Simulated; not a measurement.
# Cs4Si2P4, a composed functional: a self-consistent calculation at fixed positions

Program: an electronic-structure code (development build), plane waves with its own PAW datasets. The cell matches entry 1008522 of the Crystallography Open Database, at 0.982 times its volume per atom.

## Input

Lengths are in Å, energies in eV and positions fractional. Keys for the starting density, mixing and convergence are left out.

```yaml
crystal:
  lattice:
    - [0.0, 0.0, 6.159245]
    - [7.021599, -3.708867, 3.079622]
    - [7.021599, 3.708867, -3.079622]
  atoms:
    - { symbol: Cs, position: [0.3364, 0.0147, 0.6875] }
    - { symbol: Cs, position: [0.6636, 0.9853, 0.3125] }
    - { symbol: Cs, position: [0.1636, 0.6875, 0.0147] }
    - { symbol: Cs, position: [0.8364, 0.3125, 0.9853] }
    - { symbol: Si, position: [0.25, 0.5, 0.5] }
    - { symbol: Si, position: [0.75, 0.5, 0.5] }
    - { symbol: P, position: [0.348, 0.7393, 0.4353] }
    - { symbol: P, position: [0.652, 0.2607, 0.5647] }
    - { symbol: P, position: [0.152, 0.4353, 0.7393] }
    - { symbol: P, position: [0.848, 0.5647, 0.2607] }
kpoints:
  mp_grid: { grid: [4, 3, 3], shift: [0.0, 0.0, 0.0] }
magnetization:
  spin_polarized: false
scf:
  occupations: { method: gaussian, width: 0.038 }
  lower_state_search: "off"
hamiltonian:
  pseudopotentials: { kind: paw }
  xc: { exchange: rpw86, correlation: pbe }
basis:
  ecutwfc: 420
```

## Result

- Free energy: -27277.9403 eV per cell, -2727.7940 eV per atom (its zero depends on the PAW datasets)
- Energy extrapolated to zero smearing: -27277.9403 eV per cell
- Valence electrons: 64
- k-points at the start of the run: 14
- Spin: not polarised

Electrons near each atom are the smooth valence density's integral over a sphere (radii in Å: Cs 1.40, Si 1.40, P 1.39). The spheres may overlap, only waves up to 11 Å⁻¹ are summed, and the values aren't ionic charges.

| Atom | Electrons |
|---|---|
| Cs 1 | 6.68 |
| Cs 2 | 6.68 |
| Cs 3 | 6.68 |
| Cs 4 | 6.68 |
| Si 5 | 3.75 |
| Si 6 | 3.75 |
| P 7 | 4.66 |
| P 8 | 4.66 |
| P 9 | 4.66 |
| P 10 | 4.66 |

Long-wave Fourier components of the smooth valence density, as its integral over the cell times exp(-iG·r), in electrons:

| h k l | d, Å | Re | Im |
|---|---|---|---|
| 0 1 1 | 7.022 | 5.82 | 0.00 |
| 0 0 1 | 6.559 | -5.95 | 0.00 |
| 0 1 0 | 6.559 | -5.95 | 0.00 |
| 0 1 2 | 3.959 | -12.0 | 0.00 |
| 0 2 1 | 3.959 | -12.0 | 0.00 |
| 1 0 -2 | 3.928 | 6.30 | 0.00 |
| 1 2 0 | 3.928 | -6.30 | 0.00 |
| 1 -1 -1 | 3.928 | -6.31 | 0.00 |
| 1 1 1 | 3.928 | 6.31 | 0.00 |
| 0 1 -1 | 3.709 | -8.15 | 0.00 |
| 0 2 2 | 3.511 | -15.7 | 0.00 |
| 0 0 2 | 3.280 | 3.00 | 0.00 |
| 0 2 0 | 3.280 | 3.00 | 0.00 |
| 1 1 -2 | 3.099 | 13.0 | 0.00 |

This state isn't known to be the ground state.
